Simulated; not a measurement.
# PrZn, PBE: a self-consistent calculation at fixed positions

Program: an electronic-structure code (development build), plane waves with its own PAW datasets. The cell is a known structure type with other elements put in, then strained and with its atoms displaced. It was generated, and needn't be a real material.

## Input

Lengths are in Å, energies in eV and positions fractional. Keys for the starting density, mixing and convergence are left out.

```yaml
crystal:
  lattice:
    - [3.652177, -0.01099, -0.027185]
    - [-0.01099, 3.647161, 0.012739]
    - [-0.027185, 0.012739, 3.611203]
  atoms:
    - { symbol: Pr, position: [0.47585, 0.45716, 0.495654] }
    - { symbol: Zn, position: [0.972308, 0.979233, 0.995133] }
kpoints:
  mp_grid: { grid: [5, 5, 5], shift: [0.0, 0.0, 0.0] }
magnetization:
  spin_polarized: true
scf:
  occupations: { method: fermi_dirac }
hamiltonian:
  pseudopotentials: { kind: paw }
  xc: pbe
basis:
  ecutwfc: 420
```

## Result

- Free energy: -10254.1700 eV per cell, -5127.0850 eV per atom (its zero depends on the PAW datasets)
- Energy extrapolated to zero smearing: -10254.0554 eV per cell
- Valence electrons: 25
- k-points at the start of the run: 63
- Spin: collinear
- Total spin moment of the cell: about 2.5 μB

Electrons near each atom are the smooth valence density's integral over a sphere (radii in Å: Pr 1.40, Zn 1.40). The spheres may overlap, only waves up to 11 Å⁻¹ are summed, and the values aren't ionic charges. The spin moments are the program's own, from other spheres that don't overlap.

| Atom | Electrons | Spin moment, μB |
|---|---|---|
| Pr 1 | 10.54 | 2.23 |
| Zn 2 | 11.22 | 0.04 |

Long-wave Fourier components of the smooth valence density, as its integral over the cell times exp(-iG·r), in electrons:

| h k l | d, Å | Re | Im |
|---|---|---|---|
| 1 0 0 | 3.652 | 2.14 | 0.54 |
| 0 1 0 | 3.647 | 2.39 | -0.69 |
| 0 0 1 | 3.611 | 2.24 | 0.09 |
| 1 -1 0 | 2.588 | 12.1 | -0.18 |
| 1 0 -1 | 2.587 | 12.0 | 1.65 |
| 0 1 1 | 2.575 | 11.8 | 2.51 |
| 1 1 0 | 2.573 | 11.3 | 4.09 |
| 0 1 -1 | 2.557 | 11.8 | 1.80 |
| 1 0 1 | 2.549 | 11.7 | 2.31 |
| 1 -1 -1 | 2.119 | 3.66 | 0.52 |
| 1 1 -1 | 2.101 | 3.64 | 0.66 |
| 1 1 1 | 2.090 | 3.59 | 0.91 |
| 1 -1 1 | 2.088 | 3.67 | 0.74 |
| 2 0 0 | 1.826 | 7.24 | 2.54 |

This state isn't known to be the ground state. An open f shell has many self-consistent states, and a run often ends in a higher one.
